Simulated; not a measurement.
# CuDy, PBE: a self-consistent calculation at fixed positions

Program: an electronic-structure code (development build), plane waves with its own PAW datasets. The system is an isolated atom, molecule or cluster in a periodic box.

## Input

Lengths are in Å, energies in eV and positions fractional. Keys for the starting density, mixing and convergence are left out.

```yaml
crystal:
  lattice:
    - [10.541703, 0.0, 0.0]
    - [0.0, 7.609994, 0.0]
    - [0.0, 0.0, 8.334082]
  atoms:
    - { symbol: Cu, position: [0.133658, 0.881966, 0.359309] }
    - { symbol: Dy, position: [0.025042, 0.111549, 0.602379] }
kpoints:
  mp_grid: { grid: [1, 1, 1], shift: [0.0, 0.0, 0.0] }
magnetization:
  spin_polarized: false
scf:
  occupations: { method: fermi_dirac }
  lower_state_search: "off"
hamiltonian:
  pseudopotentials: { kind: paw }
  xc: pbe
basis:
  ecutwfc: 420
```

## Result

- Free energy: -17223.0243 eV per cell, -8611.5121 eV per atom (its zero depends on the PAW datasets)
- Energy extrapolated to zero smearing: -17222.5433 eV per cell
- Valence electrons: 39
- k-points at the start of the run: 1
- Spin: not polarised

Electrons near each atom are the smooth valence density's integral over a sphere (radii in Å: Cu 1.40, Dy 1.40). The spheres may overlap, only waves up to 11 Å⁻¹ are summed, and the values aren't ionic charges.

| Atom | Electrons |
|---|---|
| Cu 1 | 18.10 |
| Dy 2 | 17.81 |

Long-wave Fourier components of the smooth valence density, as its integral over the cell times exp(-iG·r), in electrons:

| h k l | d, Å | Re | Im |
|---|---|---|---|
| 1 0 0 | 10.542 | 31.1 | -16.8 |
| 0 0 1 | 8.334 | -26.3 | -3.28 |
| 0 1 0 | 7.610 | 27.3 | 0.74 |
| 1 0 1 | 6.538 | -30.2 | 11.8 |
| 1 0 -1 | 6.538 | -12.8 | 9.62 |
| 1 1 0 | 6.170 | 29.0 | -14.8 |
| 1 -1 0 | 6.170 | 14.6 | -8.93 |
| 0 1 1 | 5.620 | -2.98 | -1.22 |
| 0 1 -1 | 5.620 | -34.2 | 3.46 |
| 2 0 0 | 5.271 | 13.9 | -22.4 |
| 1 1 1 | 4.959 | -13.4 | 4.15 |
| 1 1 -1 | 4.959 | -25.5 | 17.7 |
| 1 -1 1 | 4.959 | -29.4 | 12.6 |
| 1 -1 -1 | 4.959 | 7.22 | -4.08 |

This state isn't known to be the ground state.
